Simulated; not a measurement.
# CaZrO3, PBE: a self-consistent calculation at fixed positions

Program: an electronic-structure code (development build), plane waves with its own PAW datasets. The cell is strained, with displaced atoms. It was generated, and needn't be a real material.

## Input

Lengths are in Å, energies in eV and positions fractional. Keys for the starting density, mixing and convergence are left out.

```yaml
crystal:
  lattice:
    - [4.154925, -0.091414, 0.07632]
    - [-0.091414, 4.007686, 0.041461]
    - [0.07632, 0.041461, 3.994283]
  atoms:
    - { symbol: Ca, position: [0.967807, 0.003533, 0.984765] }
    - { symbol: Zr, position: [0.476522, 0.512774, 0.490105] }
    - { symbol: O, position: [0.459267, 0.472184, 0.014501] }
    - { symbol: O, position: [0.983132, 0.500574, 0.496439] }
    - { symbol: O, position: [0.472462, 0.998153, 0.467386] }
kpoints:
  mp_grid: { grid: [4, 5, 5], shift: [0.0, 0.5, 0.5] }
magnetization:
  spin_polarized: false
scf:
  occupations: { method: fermi_dirac }
  lower_state_search: "off"
hamiltonian:
  pseudopotentials: { kind: paw }
  xc: pbe
basis:
  ecutwfc: 420
```

## Result

- Free energy: -7710.7377 eV per cell, -1542.1475 eV per atom (its zero depends on the PAW datasets)
- Energy extrapolated to zero smearing: -7710.7377 eV per cell
- Valence electrons: 40
- k-points at the start of the run: 51
- Spin: not polarised

Electrons near each atom are the smooth valence density's integral over a sphere (radii in Å: Ca 1.40, Zr 1.40, O 0.95). The spheres may overlap, only waves up to 11 Å⁻¹ are summed, and the values aren't ionic charges.

| Atom | Electrons |
|---|---|
| Ca 1 | 8.28 |
| Zr 2 | 10.95 |
| O 3 | 5.80 |
| O 4 | 5.73 |
| O 5 | 5.79 |

Long-wave Fourier components of the smooth valence density, as the integral over the cell of the density times exp(-iG·r), in electrons:

| h k l | d, Å | Re | Im |
|---|---|---|---|
| 1 0 0 | 4.149 | -6.09 | -1.46 |
| 0 1 0 | 4.004 | -6.04 | -0.37 |
| 0 0 1 | 3.991 | -6.06 | -1.49 |
| 1 -1 0 | 2.949 | 6.54 | 1.69 |
| 1 0 1 | 2.933 | 6.13 | 3.15 |
| 0 1 1 | 2.858 | 6.61 | -0.97 |
| 1 0 -1 | 2.823 | 6.66 | -0.98 |
| 1 1 0 | 2.818 | 6.02 | 1.88 |
| 0 1 -1 | 2.796 | 6.47 | -1.83 |
| 1 -1 1 | 2.384 | 11.1 | 1.96 |
| 1 -1 -1 | 2.360 | 11.3 | 0.66 |
| 1 1 1 | 2.348 | 10.6 | 3.77 |
| 1 1 -1 | 2.259 | 10.4 | 2.33 |
| 2 0 0 | 2.075 | 15.8 | 5.84 |

This state isn't known to be the ground state.
